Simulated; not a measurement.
# Ge2Ag2La, PBE: a self-consistent calculation at fixed positions

Program: an electronic-structure code (development build), plane waves with its own PAW datasets. The cell is disordered. It was generated, and needn't be a real material.

## Input

Lengths are in Å, energies in eV and positions fractional. Keys for the starting density, mixing and convergence are left out.

```yaml
crystal:
  lattice:
    - [3.206452, 3.15195, 1.590108]
    - [-4.525155, 1.535348, -0.406877]
    - [-1.334507, -0.851484, 5.596466]
  atoms:
    - { symbol: Ge, position: [0.601239, 0.406914, 0.649426] }
    - { symbol: Ge, position: [0.56104, 0.217096, 0.073369] }
    - { symbol: Ag, position: [0.354688, 0.782132, 0.783636] }
    - { symbol: Ag, position: [0.000251, 0.114182, 0.842611] }
    - { symbol: La, position: [0.156783, 0.471752, 0.317589] }
kpoints:
  mp_grid: { grid: [4, 4, 3], shift: [0.5, 0.5, 0.5] }
magnetization:
  spin_polarized: false
scf:
  occupations: { method: fermi_dirac }
  lower_state_search: "off"
hamiltonian:
  pseudopotentials: { kind: paw }
  xc: pbe
basis:
  ecutwfc: 420
```

## Result

- Free energy: -30021.5468 eV per cell, -6004.3094 eV per atom (its zero depends on the PAW datasets)
- Energy extrapolated to zero smearing: -30021.4952 eV per cell
- Valence electrons: 77
- k-points at the start of the run: 24
- Spin: not polarised

Electrons near each atom are the smooth valence density's integral over a sphere (radii in Å: Ge 1.40, Ag 1.40, La 1.40). The spheres may overlap, only waves up to 11 Å⁻¹ are summed, and the values aren't ionic charges.

| Atom | Electrons |
|---|---|
| Ge 1 | 12.96 |
| Ge 2 | 13.00 |
| Ag 3 | 18.18 |
| Ag 4 | 18.12 |
| La 5 | 8.23 |

Long-wave Fourier components of the smooth valence density, as its integral over the cell times exp(-iG·r), in electrons:

| h k l | d, Å | Re | Im |
|---|---|---|---|
| 0 0 1 | 5.749 | 13.3 | 27.7 |
| 0 1 0 | 4.241 | 1.20 | -13.6 |
| 1 0 0 | 4.224 | -10.3 | -6.29 |
| 1 -1 0 | 4.073 | -6.93 | 2.15 |
| 0 1 1 | 3.656 | 9.30 | 0.63 |
| 1 0 1 | 3.624 | 4.72 | -2.45 |
| 1 -1 -1 | 3.340 | 2.08 | -1.28 |
| 1 -1 1 | 3.308 | -8.77 | 6.12 |
| 1 0 -1 | 3.220 | -2.76 | 0.56 |
| 0 1 -1 | 3.213 | 20.8 | -14.5 |
| 0 0 2 | 2.875 | -15.5 | 2.32 |
| 0 1 2 | 2.543 | -8.97 | 1.57 |
| 1 0 2 | 2.526 | 10.8 | 31.3 |
| 1 1 0 | 2.477 | 23.1 | -5.26 |

This state isn't known to be the ground state.
